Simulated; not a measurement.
# S4Sb4Cl4, r2SCAN: a self-consistent calculation at fixed positions

Program: an electronic-structure code (development build), plane waves with its own PAW datasets. The cell is a known structure type with other elements put in, then strained and with its atoms displaced. It was generated, and needn't be a real material.

## Input

Lengths are in Å, energies in eV and positions fractional. Keys for the starting density, mixing and convergence are left out.

```yaml
crystal:
  lattice:
    - [7.874873, -0.031356, -0.013372]
    - [-0.016164, 4.095469, -0.029887]
    - [-0.017238, -0.074742, 10.174049]
  atoms:
    - { symbol: S, position: [0.837221, 0.170215, 0.964854] }
    - { symbol: S, position: [0.710386, 0.750978, 0.447447] }
    - { symbol: S, position: [0.330433, 0.256616, 0.554829] }
    - { symbol: S, position: [0.178576, 0.723372, 0.045702] }
    - { symbol: Sb, position: [0.140016, 0.242826, 0.858835] }
    - { symbol: Sb, position: [0.369697, 0.704297, 0.370957] }
    - { symbol: Sb, position: [0.609724, 0.238578, 0.660191] }
    - { symbol: Sb, position: [0.840594, 0.788802, 0.146717] }
    - { symbol: Cl, position: [0.524002, 0.260234, 0.182834] }
    - { symbol: Cl, position: [0.960395, 0.790398, 0.712289] }
    - { symbol: Cl, position: [0.018566, 0.178076, 0.301618] }
    - { symbol: Cl, position: [0.467449, 0.796784, 0.819746] }
kpoints:
  mp_grid: { grid: [3, 5, 2], shift: [0.0, 0.0, 0.0] }
magnetization:
  spin_polarized: false
scf:
  occupations: { method: fermi_dirac }
  lower_state_search: "off"
hamiltonian:
  pseudopotentials: { kind: paw }
  xc: r2scan
basis:
  ecutwfc: 500
```

## Result

- Free energy: -33959.0132 eV per cell, -2829.9178 eV per atom (its zero depends on the PAW datasets)
- Energy extrapolated to zero smearing: -33959.0128 eV per cell
- Valence electrons: 112
- k-points at the start of the run: 16
- Spin: not polarised

Electrons near each atom are the smooth valence density's integral over a sphere (radii in Å: S 1.32, Sb 1.40, Cl 1.28). The spheres may overlap, only waves up to 11 Å⁻¹ are summed, and the values aren't ionic charges.

| Atom | Electrons |
|---|---|
| S 1 | 5.29 |
| S 2 | 5.03 |
| S 3 | 5.27 |
| S 4 | 5.12 |
| Sb 5 | 12.73 |
| Sb 6 | 12.66 |
| Sb 7 | 12.74 |
| Sb 8 | 12.77 |
| Cl 9 | 6.13 |
| Cl 10 | 6.17 |
| Cl 11 | 6.17 |
| Cl 12 | 6.16 |

Long-wave Fourier components of the smooth valence density, as its integral over the cell times exp(-iG·r), in electrons:

| h k l | d, Å | Re | Im |
|---|---|---|---|
| 0 0 1 | 10.173 | 2.34 | 1.18 |
| 1 0 0 | 7.875 | -2.47 | 0.52 |
| 1 0 -1 | 6.238 | 17.1 | 2.84 |
| 1 0 1 | 6.217 | 23.5 | -0.10 |
| 0 0 2 | 5.087 | -12.8 | 1.58 |
| 1 0 -2 | 4.279 | -25.4 | -5.96 |
| 1 0 2 | 4.266 | 25.7 | -0.76 |
| 0 1 0 | 4.095 | 6.32 | -0.20 |
| 2 0 0 | 3.937 | 3.22 | 2.68 |
| 0 1 -1 | 3.818 | -15.3 | -3.51 |
| 0 1 1 | 3.780 | 23.4 | 1.12 |
| 2 0 -1 | 3.676 | -24.1 | -7.11 |
| 2 0 1 | 3.668 | 19.6 | 1.05 |
| 1 -1 0 | 3.645 | 8.87 | 4.79 |

This state isn't known to be the ground state.
